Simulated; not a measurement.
# CdMgC2O6, a composed functional: a self-consistent calculation at fixed positions

Program: an electronic-structure code (development build), plane waves with its own PAW datasets. The cell matches entry 9000106 of the Crystallography Open Database, at 1.042 times its volume per atom.

## Input

Lengths are in Å, energies in eV and positions fractional. Keys for the starting density, mixing and convergence are left out.

```yaml
crystal:
  lattice:
    - [2.421292, 4.193798, 0.0]
    - [-2.421292, 4.193798, 0.0]
    - [0.0, -2.795865, 5.285249]
  atoms:
    - { symbol: Cd, position: [0.0, 0.0, 0.0] }
    - { symbol: Mg, position: [0.5, 0.5, 0.5] }
    - { symbol: C, position: [0.2435, 0.2435, 0.7305] }
    - { symbol: C, position: [0.7565, 0.7565, 0.2695] }
    - { symbol: O, position: [0.7618, 0.7662, 0.8367] }
    - { symbol: O, position: [0.3087, 0.7618, 0.8367] }
    - { symbol: O, position: [0.7662, 0.3087, 0.8367] }
    - { symbol: O, position: [0.2382, 0.2338, 0.1633] }
    - { symbol: O, position: [0.6913, 0.2382, 0.1633] }
    - { symbol: O, position: [0.2338, 0.6913, 0.1633] }
kpoints:
  mp_grid: { grid: [5, 5, 4], shift: [0.0, 0.0, 0.0] }
magnetization:
  spin_polarized: false
scf:
  occupations: { method: fermi_dirac, width: 0.0188 }
  lower_state_search: "off"
hamiltonian:
  pseudopotentials: { kind: paw }
  xc: { exchange: { pbe: 0.5, rpw86: 0.5 }, correlation: lyp }
basis:
  ecutwfc: 420
```

## Result

- Free energy: -14100.2936 eV per cell, -1410.0294 eV per atom (its zero depends on the PAW datasets)
- Energy extrapolated to zero smearing: -14100.2912 eV per cell
- Valence electrons: 74
- k-points at the start of the run: 51
- Spin: not polarised

Electrons near each atom are the smooth valence density's integral over a sphere (radii in Å: Cd 1.40, Mg 1.40, C 1.06, O 0.95). The spheres may overlap, only waves up to 11 Å⁻¹ are summed, and the values aren't ionic charges.

| Atom | Electrons |
|---|---|
| Cd 1 | 22.31 |
| Mg 2 | 9.08 |
| C 3 | 2.82 |
| C 4 | 2.82 |
| O 5 | 5.65 |
| O 6 | 5.65 |
| O 7 | 5.65 |
| O 8 | 5.65 |
| O 9 | 5.65 |
| O 10 | 5.65 |

Long-wave Fourier components of the smooth valence density, as its integral over the cell times exp(-iG·r), in electrons:

| h k l | d, Å | Re | Im |
|---|---|---|---|
| 0 0 1 | 5.285 | 24.8 | 0.00 |
| 1 1 -1 | 4.054 | 5.93 | 0.00 |
| 0 1 0 | 4.054 | 5.94 | 0.00 |
| 1 0 0 | 4.054 | 5.94 | 0.00 |
| 1 1 0 | 3.707 | 25.4 | 0.00 |
| 0 1 -1 | 3.707 | 25.4 | 0.00 |
| 1 0 -1 | 3.707 | 25.4 | 0.00 |
| 1 1 -2 | 2.881 | 14.8 | 0.00 |
| 0 1 1 | 2.881 | 14.8 | 0.00 |
| 1 0 1 | 2.881 | 14.8 | 0.00 |
| 0 0 2 | 2.643 | 4.00 | 0.00 |
| 1 1 1 | 2.529 | 13.6 | 0.00 |
| 0 1 -2 | 2.529 | 13.7 | 0.00 |
| 1 0 -2 | 2.529 | 13.7 | 0.00 |

This state isn't known to be the ground state.
